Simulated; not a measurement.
# S8Ag4Hg2Ge2, a composed functional: a self-consistent calculation at fixed positions

Program: an electronic-structure code (development build), plane waves with its own PAW datasets. The cell is a slab in vacuum. It was generated, and needn't be a real material.

## Input

Lengths are in Å, energies in eV and positions fractional. Keys for the starting density, mixing and convergence are left out.

```yaml
crystal:
  lattice:
    - [6.7574, 0.0, 0.0]
    - [0.038581, 6.602348, 0.0]
    - [0.0, 0.0, 20.098754]
  atoms:
    - { symbol: S, position: [0.3443, 0.365671, 0.335703] }
    - { symbol: S, position: [0.654381, 0.881868, 0.357982] }
    - { symbol: S, position: [0.350334, 0.36693, 0.154919] }
    - { symbol: S, position: [0.663658, 0.861244, 0.136497] }
    - { symbol: S, position: [0.204481, 0.844928, 0.246663] }
    - { symbol: S, position: [0.80183, 0.327096, 0.046278] }
    - { symbol: Ag, position: [0.32123, 0.006731, 0.347827] }
    - { symbol: Ag, position: [0.683027, 0.516882, 0.342118] }
    - { symbol: Ag, position: [0.325436, 0.007461, 0.14057] }
    - { symbol: Ag, position: [0.676342, 0.495896, 0.146884] }
    - { symbol: S, position: [0.864539, 0.391896, 0.240974] }
    - { symbol: S, position: [0.157808, 0.881869, 0.043654] }
    - { symbol: Hg, position: [0.857827, 0.997043, 0.245284] }
    - { symbol: Hg, position: [0.154964, 0.498116, 0.046677] }
    - { symbol: Ge, position: [0.175735, 0.488908, 0.245464] }
    - { symbol: Ge, position: [0.8208, 0.995943, 0.04334] }
kpoints:
  mp_grid: { grid: [3, 3, 1], shift: [0.0, 0.0, 0.0] }
magnetization:
  spin_polarized: false
scf:
  occupations: { method: fermi_dirac, width: 0.1244 }
  lower_state_search: "off"
hamiltonian:
  pseudopotentials: { kind: paw }
  xc: { exchange: rpbe, correlation: lda }
basis:
  ecutwfc: 420
```

## Result

- Free energy: -74505.6611 eV per cell, -4656.6038 eV per atom (its zero depends on the PAW datasets)
- Energy extrapolated to zero smearing: -74505.4777 eV per cell
- Valence electrons: 192
- k-points at the start of the run: 5
- Spin: not polarised

Electrons near each atom are the smooth valence density's integral over a sphere (radii in Å: S 1.32, Ag 1.40, Hg 1.40, Ge 1.40). The spheres may overlap, only waves up to 11 Å⁻¹ are summed, and the values aren't ionic charges.

| Atom | Electrons |
|---|---|
| S 1 | 5.38 |
| S 2 | 5.25 |
| S 3 | 5.48 |
| S 4 | 5.41 |
| S 5 | 5.42 |
| S 6 | 5.39 |
| Ag 7 | 18.10 |
| Ag 8 | 18.02 |
| Ag 9 | 18.20 |
| Ag 10 | 18.27 |
| S 11 | 5.51 |
| S 12 | 5.32 |
| Hg 13 | 18.51 |
| Hg 14 | 18.47 |
| Ge 15 | 13.14 |
| Ge 16 | 12.94 |

Long-wave Fourier components of the smooth valence density, as its integral over the cell times exp(-iG·r), in electrons:

| h k l | d, Å | Re | Im |
|---|---|---|---|
| 0 0 1 | 20.099 | 47.5 | -138 |
| 0 0 2 | 10.049 | -35.3 | -28.0 |
| 1 0 0 | 6.757 | 0.07 | -0.59 |
| 0 0 3 | 6.700 | 25.8 | -18.5 |
| 0 1 0 | 6.602 | 0.74 | -0.79 |
| 1 0 1 | 6.405 | 19.2 | 3.73 |
| 1 0 -1 | 6.405 | 16.9 | -8.56 |
| 0 1 1 | 6.273 | -4.52 | -3.86 |
| 0 1 -1 | 6.273 | -3.28 | -0.42 |
| 1 0 2 | 5.607 | 5.99 | -13.9 |
| 1 0 -2 | 5.607 | 8.54 | 6.14 |
| 0 1 2 | 5.518 | -5.43 | 3.81 |
| 0 1 -2 | 5.518 | -0.17 | -2.84 |
| 0 0 4 | 5.025 | -13.7 | -37.9 |

This state isn't known to be the ground state.
